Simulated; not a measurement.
# N5O6Re, r2SCAN: a self-consistent calculation at fixed positions

Program: an electronic-structure code (development build), plane waves with its own PAW datasets. The cell is a known structure type with other elements put in, at an estimated volume. It was generated, and needn't be a real material.

## Input

Lengths are in Å, energies in eV and positions fractional. Keys for the starting density, mixing and convergence are left out.

```yaml
crystal:
  lattice:
    - [2.39685485, 4.12954818, 0.0]
    - [2.39685485, -4.12954818, 0.0]
    - [1.64576544, 0.0, -4.46344918]
  atoms:
    - { symbol: "N", position: [0.6686, 0.3314, 0.0] }
    - { symbol: "N", position: [0.3314, 0.6686, 0.0] }
    - { symbol: "N", position: [0.8238, 0.1762, 0.5] }
    - { symbol: "N", position: [0.1762, 0.8238, 0.5] }
    - { symbol: O, position: [0.6184, 0.9228, 0.2361] }
    - { symbol: O, position: [0.0772, 0.3816, 0.7639] }
    - { symbol: O, position: [0.3816, 0.0772, 0.7639] }
    - { symbol: O, position: [0.9228, 0.6184, 0.2361] }
    - { symbol: O, position: [0.7756, 0.7756, 0.7723] }
    - { symbol: O, position: [0.2244, 0.2244, 0.2277] }
    - { symbol: "N", position: [0.5, 0.5, 0.5] }
    - { symbol: Re, position: [0.0, 0.0, 0.0] }
kpoints:
  mp_grid: { grid: [5, 5, 4], shift: [0.5, 0.5, 0.0] }
magnetization:
  spin_polarized: false
scf:
  occupations: { method: fermi_dirac }
  lower_state_search: "off"
hamiltonian:
  pseudopotentials: { kind: paw }
  xc: r2scan
basis:
  ecutwfc: 500
```

## Result

- Free energy: -16168.6570 eV per cell, -1347.3881 eV per atom (its zero depends on the PAW datasets)
- Energy extrapolated to zero smearing: -16168.4723 eV per cell
- Valence electrons: 76
- k-points at the start of the run: 33
- Spin: not polarised

Electrons near each atom are the smooth valence density's integral over a sphere (radii in Å: N 1.02, O 0.95, Re 1.40). The spheres may overlap, only waves up to 11 Å⁻¹ are summed, and the values aren't ionic charges.

| Atom | Electrons |
|---|---|
| N 1 | 4.38 |
| N 2 | 4.38 |
| N 3 | 4.31 |
| N 4 | 4.31 |
| O 5 | 5.70 |
| O 6 | 5.70 |
| O 7 | 5.70 |
| O 8 | 5.70 |
| O 9 | 5.71 |
| O 10 | 5.71 |
| N 11 | 4.34 |
| Re 12 | 16.63 |

Long-wave Fourier components of the smooth valence density, as its integral over the cell times exp(-iG·r), in electrons:

| h k l | d, Å | Re | Im |
|---|---|---|---|
| 0 0 1 | 4.463 | 10.1 | 0.00 |
| 1 -1 0 | 4.130 | 8.95 | 0.00 |
| 0 1 0 | 3.950 | 9.04 | 0.00 |
| 1 0 0 | 3.950 | 9.04 | 0.00 |
| 0 1 1 | 3.539 | 8.08 | 0.00 |
| 1 0 1 | 3.539 | 8.08 | 0.00 |
| 1 -1 1 | 3.031 | 6.17 | 0.00 |
| 1 -1 -1 | 3.031 | 6.17 | 0.00 |
| 0 1 -1 | 2.593 | 3.55 | 0.00 |
| 1 0 -1 | 2.593 | 3.55 | 0.00 |
| 1 1 1 | 2.364 | 2.92 | 0.00 |
| 1 -2 0 | 2.348 | 3.05 | 0.00 |
| 2 -1 0 | 2.348 | 3.05 | 0.00 |
| 0 1 2 | 2.259 | 0.63 | 0.00 |

This state isn't known to be the ground state.
